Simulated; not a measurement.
# Rh4Si4Nb4, r2SCAN: a self-consistent calculation at fixed positions

Program: an electronic-structure code (development build), plane waves with its own PAW datasets. The cell is disordered. It was generated, and needn't be a real material.

## Input

Lengths are in Å, energies in eV and positions fractional. Keys for the starting density, mixing and convergence are left out.

```yaml
crystal:
  lattice:
    - [5.838316, -0.550941, -0.089873]
    - [-0.875985, 4.88828, 0.767653]
    - [0.381271, 0.316948, 6.842547]
  atoms:
    - { symbol: Rh, position: [0.676565, 0.943488, 0.986762] }
    - { symbol: Rh, position: [0.142408, 0.60895, 0.805581] }
    - { symbol: Rh, position: [0.811637, 0.497542, 0.085467] }
    - { symbol: Rh, position: [0.134285, 0.812531, 0.438498] }
    - { symbol: Si, position: [0.851932, 0.381823, 0.429993] }
    - { symbol: Si, position: [0.463284, 0.135452, 0.691793] }
    - { symbol: Si, position: [0.901994, 0.080729, 0.250155] }
    - { symbol: Si, position: [0.54794, 0.039595, 0.392879] }
    - { symbol: Nb, position: [0.361562, 0.473298, 0.201486] }
    - { symbol: Nb, position: [0.233333, 0.977737, 0.047219] }
    - { symbol: Nb, position: [0.029867, 0.1115, 0.693364] }
    - { symbol: Nb, position: [0.663024, 0.65595, 0.622907] }
kpoints:
  mp_grid: { grid: [3, 4, 3], shift: [0.5, 0.0, 0.0] }
magnetization:
  spin_polarized: false
scf:
  occupations: { method: fermi_dirac }
  lower_state_search: "off"
hamiltonian:
  pseudopotentials: { kind: paw }
  xc: r2scan
basis:
  ecutwfc: 500
```

## Result

- Free energy: -46470.1908 eV per cell, -3872.5159 eV per atom (its zero depends on the PAW datasets)
- Energy extrapolated to zero smearing: -46470.0285 eV per cell
- Valence electrons: 136
- k-points at the start of the run: 19
- Spin: not polarised

Electrons near each atom are the smooth valence density's integral over a sphere (radii in Å: Rh 1.40, Si 1.40, Nb 1.40). The spheres may overlap, only waves up to 11 Å⁻¹ are summed, and the values aren't ionic charges.

| Atom | Electrons |
|---|---|
| Rh 1 | 16.51 |
| Rh 2 | 16.39 |
| Rh 3 | 16.52 |
| Rh 4 | 16.72 |
| Si 5 | 4.33 |
| Si 6 | 3.79 |
| Si 7 | 4.23 |
| Si 8 | 4.18 |
| Nb 9 | 11.22 |
| Nb 10 | 11.52 |
| Nb 11 | 11.55 |
| Nb 12 | 11.40 |

Long-wave Fourier components of the smooth valence density, as the integral over the cell of the density times exp(-iG·r), in electrons:

| h k l | d, Å | Re | Im |
|---|---|---|---|
| 0 0 1 | 6.711 | 15.4 | 2.99 |
| 1 0 0 | 5.628 | 15.9 | -3.10 |
| 0 1 0 | 4.740 | 0.03 | 22.8 |
| 1 0 1 | 4.519 | -5.44 | 19.6 |
| 0 1 1 | 4.309 | -5.96 | -0.44 |
| 1 -1 0 | 4.258 | -6.10 | -7.73 |
| 1 0 -1 | 4.132 | -7.36 | 1.66 |
| 1 -1 -1 | 3.799 | 3.25 | 7.19 |
| 0 1 -1 | 3.545 | 3.62 | -7.74 |
| 1 -1 1 | 3.421 | -19.2 | 6.63 |
| 0 0 2 | 3.355 | 9.86 | -12.3 |
| 1 1 0 | 3.211 | 4.69 | -0.57 |
| 1 1 1 | 3.138 | -19.2 | -4.68 |
| 0 1 2 | 3.049 | 10.3 | 20.7 |

This state isn't known to be the ground state.
